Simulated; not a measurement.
# AuS, PBE: a self-consistent calculation at fixed positions

Program: an electronic-structure code (development build), plane waves with its own PAW datasets. The cell is a known structure type with other elements put in, then strained and with its atoms displaced. It was generated, and needn't be a real material.

## Input

Lengths are in Å, energies in eV and positions fractional. Keys for the starting density, mixing and convergence are left out.

```yaml
crystal:
  lattice:
    - [-0.008562, 2.826984, 2.780655]
    - [2.780203, 0.006602, 2.765492]
    - [2.719176, 2.750793, 0.067629]
  atoms:
    - { symbol: Au, position: [0.890212, 0.051675, 0.972145] }
    - { symbol: S, position: [0.272345, 0.305843, 0.13704] }
kpoints:
  mp_grid: { grid: [6, 6, 6], shift: [0.0, 0.5, 0.5] }
magnetization:
  spin_polarized: false
scf:
  occupations: { method: fermi_dirac, width: 0.0138 }
  lower_state_search: "off"
hamiltonian:
  pseudopotentials: { kind: paw }
  xc: pbe
basis:
  ecutwfc: 420
```

## Result

- Free energy: -14050.1117 eV per cell, -7025.0559 eV per atom (its zero depends on the PAW datasets)
- Energy extrapolated to zero smearing: -14050.1112 eV per cell
- Valence electrons: 25
- k-points at the start of the run: 108
- Spin: not polarised

Electrons near each atom are the smooth valence density's integral over a sphere (radii in Å: Au 1.40, S 1.32). The spheres may overlap, only waves up to 11 Å⁻¹ are summed, and the values aren't ionic charges.

| Atom | Electrons |
|---|---|
| Au 1 | 18.19 |
| S 2 | 5.84 |

Long-wave Fourier components of the smooth valence density, as its integral over the cell times exp(-iG·r), in electrons:

| h k l | d, Å | Re | Im |
|---|---|---|---|
| 1 0 0 | 3.223 | 9.13 | 5.10 |
| 1 1 1 | 3.211 | 9.92 | 9.12 |
| 0 1 0 | 3.201 | 10.7 | -6.62 |
| 0 0 1 | 3.107 | 13.6 | 0.01 |
| 1 0 1 | 2.784 | 5.13 | 7.12 |
| 0 1 1 | 2.753 | 8.58 | -2.42 |
| 1 1 0 | 2.738 | 8.06 | 4.88 |
| 1 -1 0 | 1.983 | 4.40 | 6.12 |
| 2 1 1 | 1.982 | 3.04 | 6.65 |
| 1 2 1 | 1.961 | 7.34 | 1.36 |
| 1 1 2 | 1.933 | 5.40 | 4.89 |
| 0 1 -1 | 1.923 | 6.08 | -3.73 |
| 1 0 -1 | 1.923 | 6.17 | 2.79 |
| 2 0 1 | 1.698 | -0.03 | 5.39 |

This state isn't known to be the ground state.
